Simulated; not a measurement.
# Lu2P4C4, r2SCAN +U: a self-consistent calculation at fixed positions

Program: an electronic-structure code (development build), plane waves with its own PAW datasets. The cell is a known structure type with other elements put in, then strained and with its atoms displaced. It was generated, and needn't be a real material.

## Input

Lengths are in Å, energies in eV and positions fractional. Keys for the starting density, mixing and convergence are left out.

```yaml
crystal:
  lattice:
    - [6.111559, -0.001231, -0.005035]
    - [-0.001231, 6.103446, -0.001226]
    - [-0.003262, -0.000794, 3.955583]
  atoms:
    - { symbol: Lu, position: [0.995762, 0.995695, 0.981499] }
    - { symbol: Lu, position: [0.51332, 0.489458, 0.997732] }
    - { symbol: P, position: [0.360306, 0.872179, 0.480259] }
    - { symbol: P, position: [0.128952, 0.370545, 0.485108] }
    - { symbol: P, position: [0.627187, 0.148689, 0.526711] }
    - { symbol: P, position: [0.861404, 0.640231, 0.462624] }
    - { symbol: C, position: [0.164906, 0.657024, 0.510442] }
    - { symbol: C, position: [0.323228, 0.165145, 0.503343] }
    - { symbol: C, position: [0.822545, 0.341253, 0.49861] }
    - { symbol: C, position: [0.669767, 0.836161, 0.499718] }
kpoints:
  mp_grid: { grid: [3, 3, 5], shift: [0.5, 0.0, 0.5] }
magnetization:
  spin_polarized: false
scf:
  occupations: { method: fermi_dirac }
  lower_state_search: "off"
hamiltonian:
  pseudopotentials: { kind: paw }
  xc: r2scan
  hubbard:
    projectors: all-electron-ortho-atomic
    sites: [{ species: Lu, l: f, u_eff: 2.86 }]
basis:
  ecutwfc: 500
```

## Result

- Free energy: -33521.2153 eV per cell, -3352.1215 eV per atom (its zero depends on the PAW datasets)
- Energy extrapolated to zero smearing: -33521.1448 eV per cell
- Valence electrons: 86
- k-points at the start of the run: 23
- Spin: not polarised

Electrons near each atom are the smooth valence density's integral over a sphere (radii in Å: Lu 1.40, P 1.39, C 1.06). The spheres may overlap, only waves up to 11 Å⁻¹ are summed, and the values aren't ionic charges.

| Atom | Electrons |
|---|---|
| Lu 1 | 22.71 |
| Lu 2 | 22.73 |
| P 3 | 5.66 |
| P 4 | 5.86 |
| P 5 | 5.80 |
| P 6 | 5.91 |
| C 7 | 4.14 |
| C 8 | 4.15 |
| C 9 | 4.18 |
| C 10 | 4.09 |

Eigenvalues of the Hubbard occupation matrices (for one spin):

- Lu 1 4f: 1.00 1.00 1.00 1.00 1.00 1.00 1.00
- Lu 2 4f: 1.00 1.00 1.00 1.00 1.00 1.00 1.00

Long-wave Fourier components of the smooth valence density, as its integral over the cell times exp(-iG·r), in electrons:

| h k l | d, Å | Re | Im |
|---|---|---|---|
| 1 0 0 | 6.112 | 0.14 | 2.50 |
| 0 1 0 | 6.103 | -0.34 | -1.06 |
| 1 -1 0 | 4.319 | 32.0 | -3.81 |
| 1 1 0 | 4.318 | 31.9 | 0.78 |
| 0 0 1 | 3.956 | 16.7 | 1.98 |
| 1 0 -1 | 3.323 | 0.00 | 0.65 |
| 0 1 -1 | 3.320 | -0.52 | -2.83 |
| 0 1 1 | 3.319 | 0.82 | 1.73 |
| 1 0 1 | 3.318 | -0.22 | 3.32 |
| 2 0 0 | 3.056 | 28.1 | -2.42 |
| 0 2 0 | 3.052 | 29.1 | 3.37 |
| 1 1 -1 | 2.919 | 39.3 | -2.23 |
| 1 -1 -1 | 2.918 | 38.3 | -4.07 |
| 1 -1 1 | 2.916 | 37.9 | -0.29 |

This state isn't known to be the ground state.
